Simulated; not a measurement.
# Ag4, a composed functional: a self-consistent calculation at fixed positions

Program: an electronic-structure code (development build), plane waves with its own PAW datasets. The cell is strained, with displaced atoms. It was generated, and needn't be a real material.

## Input

Lengths are in Å, energies in eV and positions fractional. Keys for the starting density, mixing and convergence are left out.

```yaml
crystal:
  lattice:
    - [-2.018441, -0.001387, 1.999072]
    - [2.045681, -4.019202, 2.029085]
    - [2.06203, 4.032779, 2.039888]
  atoms:
    - { symbol: Ag, position: [0.968327, 0.912153, 0.928186] }
    - { symbol: Ag, position: [0.02046, 0.508508, 0.462875] }
    - { symbol: Ag, position: [0.461106, 0.98964, 0.473421] }
    - { symbol: Ag, position: [0.491778, 0.50224, 0.017945] }
kpoints:
  mp_grid: { grid: [6, 4, 4], shift: [0.0, 0.0, 0.0] }
magnetization:
  spin_polarized: false
scf:
  occupations: { method: fermi_dirac }
  lower_state_search: "off"
hamiltonian:
  pseudopotentials: { kind: paw }
  xc: { exchange: rpw86, correlation: none }
basis:
  ecutwfc: 420
```

## Result

- Free energy: -30270.1054 eV per cell, -7567.5263 eV per atom (its zero depends on the PAW datasets)
- Energy extrapolated to zero smearing: -30270.0848 eV per cell
- Valence electrons: 76
- k-points at the start of the run: 52
- Spin: not polarised

Electrons near each atom are the smooth valence density's integral over a sphere (radii in Å: Ag 1.40). The spheres may overlap, only waves up to 11 Å⁻¹ are summed, and the values aren't ionic charges.

| Atom | Electrons |
|---|---|
| Ag 1 | 18.28 |
| Ag 2 | 18.31 |
| Ag 3 | 18.21 |
| Ag 4 | 18.29 |

Long-wave Fourier components of the smooth valence density, as its integral over the cell times exp(-iG·r), in electrons:

| h k l | d, Å | Re | Im |
|---|---|---|---|
| 0 0 1 | 4.707 | -1.04 | -1.17 |
| 0 1 0 | 4.686 | -2.36 | 10.4 |
| 0 1 -1 | 4.026 | -0.54 | -2.68 |
| 0 1 1 | 2.891 | -5.45 | 11.3 |
| 1 0 0 | 2.841 | 0.03 | -2.72 |
| 1 0 -1 | 2.441 | 0.46 | 0.18 |
| 0 1 -2 | 2.439 | 0.62 | -3.39 |
| 1 -1 0 | 2.437 | -0.48 | -4.04 |
| 0 2 -1 | 2.430 | -1.59 | 11.2 |
| 1 0 1 | 2.423 | -2.94 | 10.1 |
| 1 1 0 | 2.421 | -2.16 | 6.25 |
| 0 0 2 | 2.353 | 34.9 | 13.6 |
| 0 2 0 | 2.343 | 34.8 | 8.98 |
| 1 1 -1 | 2.322 | 38.6 | 1.84 |

This state isn't known to be the ground state.
